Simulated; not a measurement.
# I2Na4O, PBEsol with spin-orbit coupling: a self-consistent calculation at fixed positions

Program: an electronic-structure code (development build), plane waves with its own PAW datasets. The cell matches entry 7223668 of the Crystallography Open Database, at 0.989 times its volume per atom.

## Input

Lengths are in Å, energies in eV and positions fractional. Keys for the starting density, mixing and convergence are left out.

```yaml
crystal:
  lattice:
    - [-2.32963025, 2.32963025, 7.9796187]
    - [2.32963025, -2.32963025, 7.9796187]
    - [2.32963025, 2.32963025, -7.9796187]
  atoms:
    - { symbol: I, position: [0.357, 0.357, 0.0] }
    - { symbol: I, position: [0.643, 0.643, 0.0] }
    - { symbol: Na, position: [0.155, 0.155, 0.0] }
    - { symbol: Na, position: [0.845, 0.845, 0.0] }
    - { symbol: Na, position: [0.5, 0.0, 0.5] }
    - { symbol: Na, position: [0.0, 0.5, 0.5] }
    - { symbol: O, position: [0.0, 0.0, 0.0] }
kpoints:
  mp_grid: { grid: [4, 4, 6], shift: [0.0, 0.0, 0.0] }
magnetization:
  noncollinear: true
  spin_orbit: true
scf:
  occupations: { method: fermi_dirac, width: 0.0345 }
hamiltonian:
  pseudopotentials: { kind: paw_fr }
  xc: pbesol
basis:
  ecutwfc: 420
```

## Result

- Free energy: -21341.1234 eV per cell, -3048.7319 eV per atom (its zero depends on the PAW datasets)
- Energy extrapolated to zero smearing: -21341.1234 eV per cell
- Valence electrons: 76
- k-points at the start of the run: 34
- Spin: spinor wavefunctions, with every site's spin moment under 0.01 μB

Electrons near each atom are the smooth valence density's integral over a sphere (radii in Å: I 1.40, Na 1.40, O 0.95). The spheres may overlap, only waves up to 11 Å⁻¹ are summed, and the values aren't ionic charges.

| Atom | Electrons |
|---|---|
| I 1 | 15.15 |
| I 2 | 15.15 |
| Na 3 | 8.24 |
| Na 4 | 8.24 |
| Na 5 | 8.38 |
| Na 6 | 8.38 |
| O 7 | 5.53 |

Long-wave Fourier components of the smooth valence density, as its integral over the cell times exp(-iG·r), in electrons:

| h k l | d, Å | Re | Im |
|---|---|---|---|
| 1 1 -1 | 7.980 | 9.71 | 0.00 |
| 0 1 0 | 4.473 | -2.31 | 0.00 |
| 0 1 -1 | 4.473 | -2.31 | 0.00 |
| 1 0 0 | 4.473 | -2.31 | 0.00 |
| 1 0 -1 | 4.473 | -2.31 | 0.00 |
| 2 2 -2 | 3.990 | -12.9 | 0.00 |
| 2 1 -2 | 3.505 | 12.1 | 0.00 |
| 1 2 -2 | 3.505 | 12.1 | 0.00 |
| 1 2 -1 | 3.505 | 12.1 | 0.00 |
| 2 1 -1 | 3.505 | 12.1 | 0.00 |
| 0 0 1 | 3.295 | 26.8 | 0.00 |
| 1 -1 0 | 3.295 | 26.8 | 0.00 |
| 2 0 -1 | 3.045 | -18.3 | 0.00 |
| 0 2 -1 | 3.045 | -18.3 | 0.00 |

This state isn't known to be the ground state.
